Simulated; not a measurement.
# Bi2In, a composed functional: a self-consistent calculation at fixed positions

Program: an electronic-structure code (development build), plane waves with its own PAW datasets. The cell is a known structure type with other elements put in, then strained and with its atoms displaced. It was generated, and needn't be a real material.

## Input

Lengths are in Å, energies in eV and positions fractional. Keys for the starting density, mixing and convergence are left out.

```yaml
crystal:
  lattice:
    - [4.37129, -0.001486, 0.072416]
    - [-2.186932, 3.920014, 0.003017]
    - [0.077871, 0.048706, 4.789985]
  atoms:
    - { symbol: Bi, position: [0.335183, 0.674841, 0.506253] }
    - { symbol: Bi, position: [0.634244, 0.329856, 0.44323] }
    - { symbol: In, position: [0.992549, 0.990376, 0.974028] }
kpoints:
  mp_grid: { grid: [5, 5, 4], shift: [0.5, 0.0, 0.0] }
magnetization:
  spin_polarized: false
scf:
  occupations: { method: fermi_dirac }
  lower_state_search: "off"
hamiltonian:
  pseudopotentials: { kind: paw }
  xc: { exchange: r2scan, correlation: pbesol }
basis:
  ecutwfc: 500
```

## Result

- Free energy: -30468.0211 eV per cell, -10156.0070 eV per atom (its zero depends on the PAW datasets)
- Energy extrapolated to zero smearing: -30467.9964 eV per cell
- Valence electrons: 43
- k-points at the start of the run: 51
- Spin: not polarised

Electrons near each atom are the smooth valence density's integral over a sphere (radii in Å: Bi 1.40, In 1.40). The spheres may overlap, only waves up to 11 Å⁻¹ are summed, and the values aren't ionic charges.

| Atom | Electrons |
|---|---|
| Bi 1 | 13.29 |
| Bi 2 | 13.29 |
| In 3 | 11.35 |

Long-wave Fourier components of the smooth valence density, as its integral over the cell times exp(-iG·r), in electrons:

| h k l | d, Å | Re | Im |
|---|---|---|---|
| 0 0 1 | 4.787 | -11.8 | -1.85 |
| 0 1 0 | 3.919 | -0.27 | 0.69 |
| 1 -1 0 | 3.818 | 0.43 | -1.08 |
| 1 0 0 | 3.815 | -2.56 | -0.69 |
| 0 1 1 | 3.063 | 12.0 | 2.36 |
| 1 0 1 | 3.041 | 18.9 | 4.58 |
| 1 -1 1 | 3.013 | 11.3 | 2.19 |
| 0 1 -1 | 3.003 | 17.4 | -2.51 |
| 1 -1 -1 | 2.958 | 16.8 | -1.76 |
| 1 0 -1 | 2.929 | 13.8 | -1.26 |
| 0 0 2 | 2.394 | 16.0 | 5.31 |
| 1 -2 0 | 2.243 | 16.2 | 0.93 |
| 1 1 0 | 2.241 | 16.1 | 1.46 |
| 2 -1 0 | 2.185 | 15.3 | 2.25 |

This state isn't known to be the ground state.
